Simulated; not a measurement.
# SnMnF6, a composed functional: a self-consistent calculation at fixed positions

Program: an electronic-structure code (development build), plane waves with its own PAW datasets. The cell is strained, with displaced atoms. It was generated, and needn't be a real material.

## Input

Lengths are in Å, energies in eV and positions fractional. Keys for the starting density, mixing and convergence are left out.

```yaml
crystal:
  lattice:
    - [2.696616, 4.782275, -0.124905]
    - [-2.862397, 4.877989, -0.026525]
    - [-0.030427, -3.296236, 4.810027]
  atoms:
    - { symbol: Sn, position: [0.008644, 0.012321, 0.034691] }
    - { symbol: Mn, position: [0.516015, 0.531312, 0.525496] }
    - { symbol: F, position: [0.409639, 0.802012, 0.269081] }
    - { symbol: F, position: [0.013237, 0.38987, 0.207735] }
    - { symbol: F, position: [0.805925, 0.03772, 0.269668] }
    - { symbol: F, position: [0.566008, 0.2075, 0.748029] }
    - { symbol: F, position: [0.957862, 0.604703, 0.760681] }
    - { symbol: F, position: [0.168918, 0.956347, 0.729808] }
kpoints:
  mp_grid: { grid: [4, 4, 4], shift: [0.5, 0.0, 0.0] }
magnetization:
  spin_polarized: false
scf:
  occupations: { method: fermi_dirac }
  lower_state_search: "off"
hamiltonian:
  pseudopotentials: { kind: paw }
  xc: { exchange: r2scan, correlation: pbesol }
basis:
  ecutwfc: 500
```

## Result

- Free energy: -14820.7535 eV per cell, -1852.5942 eV per atom (its zero depends on the PAW datasets)
- Energy extrapolated to zero smearing: -14820.6604 eV per cell
- Valence electrons: 71
- k-points at the start of the run: 32
- Spin: not polarised

Electrons near each atom are the smooth valence density's integral over a sphere (radii in Å: Sn 1.40, Mn 1.40, F 0.96). The spheres may overlap, only waves up to 11 Å⁻¹ are summed, and the values aren't ionic charges.

| Atom | Electrons |
|---|---|
| Sn 1 | 12.36 |
| Mn 2 | 13.39 |
| F 3 | 6.73 |
| F 4 | 6.77 |
| F 5 | 6.69 |
| F 6 | 6.67 |
| F 7 | 6.69 |
| F 8 | 6.67 |

Long-wave Fourier components of the smooth valence density, as its integral over the cell times exp(-iG·r), in electrons:

| h k l | d, Å | Re | Im |
|---|---|---|---|
| 0 0 1 | 4.755 | -2.29 | 0.08 |
| 0 1 0 | 4.647 | 4.53 | 1.52 |
| 1 1 -1 | 4.617 | 3.93 | 2.81 |
| 1 0 0 | 4.438 | 4.68 | 1.41 |
| 1 0 -1 | 4.038 | 19.9 | 2.19 |
| 0 1 -1 | 4.003 | 16.6 | 0.11 |
| 1 1 0 | 3.938 | 19.9 | -4.91 |
| 1 1 -2 | 2.914 | 20.1 | 0.66 |
| 0 1 1 | 2.903 | 14.9 | -7.71 |
| 1 2 -1 | 2.828 | 1.08 | -4.25 |
| 1 0 1 | 2.788 | 21.3 | -4.01 |
| 1 -1 0 | 2.777 | 4.73 | -0.08 |
| 2 1 -1 | 2.742 | 2.47 | -4.77 |
| 1 0 -2 | 2.497 | -5.11 | 2.81 |

This state isn't known to be the ground state.
